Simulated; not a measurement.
# H8Te4, r2SCAN: a self-consistent calculation at fixed positions

Program: an electronic-structure code (development build), plane waves with its own PAW datasets. The cell is a known structure type with other elements put in, at an estimated volume. It was generated, and needn't be a real material.

## Input

Lengths are in Å, energies in eV and positions fractional. Keys for the starting density, mixing and convergence are left out.

```yaml
crystal:
  lattice:
    - [6.911119, 0.0, 0.0]
    - [0.0, 3.827171, 0.0]
    - [2.705366, 0.0, 6.395356]
  atoms:
    - { symbol: H, position: [0.647, 0.152, 0.371] }
    - { symbol: H, position: [0.853, 0.652, 0.129] }
    - { symbol: H, position: [0.353, 0.848, 0.629] }
    - { symbol: H, position: [0.147, 0.348, 0.871] }
    - { symbol: H, position: [0.337, 0.837, 0.995] }
    - { symbol: H, position: [0.163, 0.337, 0.505] }
    - { symbol: H, position: [0.663, 0.163, 0.005] }
    - { symbol: H, position: [0.837, 0.663, 0.495] }
    - { symbol: Te, position: [0.029, 0.159, 0.243] }
    - { symbol: Te, position: [0.471, 0.659, 0.257] }
    - { symbol: Te, position: [0.971, 0.841, 0.757] }
    - { symbol: Te, position: [0.529, 0.341, 0.743] }
kpoints:
  mp_grid: { grid: [3, 5, 3], shift: [0.0, 0.0, 0.0] }
magnetization:
  spin_polarized: false
scf:
  occupations: { method: gaussian, width: 0.0805 }
  lower_state_search: "off"
hamiltonian:
  pseudopotentials: { kind: paw }
  xc: r2scan
basis:
  ecutwfc: 500
```

## Result

- Free energy: -28094.0395 eV per cell, -2341.1700 eV per atom (its zero depends on the PAW datasets)
- Energy extrapolated to zero smearing: -28094.0322 eV per cell
- Valence electrons: 72
- k-points at the start of the run: 15
- Spin: not polarised

Electrons near each atom are the smooth valence density's integral over a sphere (radii in Å: H 0.66, Te 1.40). The spheres may overlap, only waves up to 11 Å⁻¹ are summed, and the values aren't ionic charges.

| Atom | Electrons |
|---|---|
| H 1 | 0.49 |
| H 2 | 0.49 |
| H 3 | 0.49 |
| H 4 | 0.49 |
| H 5 | 0.49 |
| H 6 | 0.49 |
| H 7 | 0.49 |
| H 8 | 0.49 |
| Te 9 | 13.82 |
| Te 10 | 13.82 |
| Te 11 | 13.82 |
| Te 12 | 13.82 |

Long-wave Fourier components of the smooth valence density, as the integral over the cell of the density times exp(-iG·r), in electrons:

| h k l | d, Å | Re | Im |
|---|---|---|---|
| 1 0 1 | 5.774 | -5.60 | 0.00 |
| 1 0 -1 | 3.827 | 7.84 | 0.00 |
| 0 1 1 | 3.284 | 1.30 | 0.00 |
| 0 1 -1 | 3.284 | 1.30 | 0.00 |
| 1 1 0 | 3.280 | 19.6 | 0.00 |
| 1 -1 0 | 3.280 | 19.6 | 0.00 |
| 0 0 2 | 3.198 | -36.6 | 0.00 |
| 1 1 1 | 3.190 | -30.9 | 0.00 |
| 1 -1 1 | 3.190 | 30.9 | 0.00 |
| 2 0 0 | 3.183 | 34.5 | 0.00 |
| 2 0 2 | 2.887 | -33.5 | 0.00 |
| 1 1 -1 | 2.706 | 27.5 | 0.00 |
| 1 -1 -1 | 2.706 | -27.5 | 0.00 |
| 1 1 2 | 2.561 | -18.8 | 0.00 |

This state isn't known to be the ground state.
